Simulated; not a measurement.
# As, r2SCAN: a self-consistent calculation at fixed positions

Program: an electronic-structure code (development build), plane waves with its own PAW datasets. The cell is a known structure type with other elements put in, at an estimated volume. It was generated, and needn't be a real material.

## Input

Lengths are in Å, energies in eV and positions fractional. Keys for the starting density, mixing and convergence are left out.

```yaml
crystal:
  lattice:
    - [2.829774, 0.0, 0.0]
    - [0.0, 2.829774, 0.0]
    - [0.0, 0.0, 2.829774]
  atoms:
    - { symbol: As, position: [0.0, 0.0, 0.0] }
kpoints:
  mp_grid: { grid: [6, 6, 6], shift: [0.5, 0.5, 0.5] }
magnetization:
  spin_polarized: false
scf:
  occupations: { method: fermi_dirac }
  lower_state_search: "off"
hamiltonian:
  pseudopotentials: { kind: paw }
  xc: r2scan
basis:
  ecutwfc: 500
```

## Result

- Free energy: -4864.2493 eV per cell, -4864.2493 eV per atom (its zero depends on the PAW datasets)
- Energy extrapolated to zero smearing: -4864.2327 eV per cell
- Valence electrons: 15
- k-points at the start of the run: 10
- Spin: not polarised

Electrons near each atom are the smooth valence density's integral over a sphere (radii in Å: As 1.40). The spheres may overlap, only waves up to 11 Å⁻¹ are summed, and the values aren't ionic charges.

| Atom | Electrons |
|---|---|
| As 1 | 13.75 |

Long-wave Fourier components of the smooth valence density, as its integral over the cell times exp(-iG·r), in electrons:

| h k l | d, Å | Re | Im |
|---|---|---|---|
| 0 0 1 | 2.830 | 9.59 | 0.00 |
| 0 1 0 | 2.830 | 9.59 | 0.00 |
| 1 0 0 | 2.830 | 9.59 | 0.00 |
| 0 1 1 | 2.001 | 7.13 | 0.00 |
| 0 1 -1 | 2.001 | 7.13 | 0.00 |
| 1 0 1 | 2.001 | 7.13 | 0.00 |
| 1 0 -1 | 2.001 | 7.13 | 0.00 |
| 1 1 0 | 2.001 | 7.13 | 0.00 |
| 1 -1 0 | 2.001 | 7.13 | 0.00 |
| 1 1 1 | 1.634 | 5.67 | 0.00 |
| 1 1 -1 | 1.634 | 5.67 | 0.00 |
| 1 -1 1 | 1.634 | 5.67 | 0.00 |
| 1 -1 -1 | 1.634 | 5.67 | 0.00 |
| 0 0 2 | 1.415 | 4.77 | 0.00 |

This state isn't known to be the ground state.
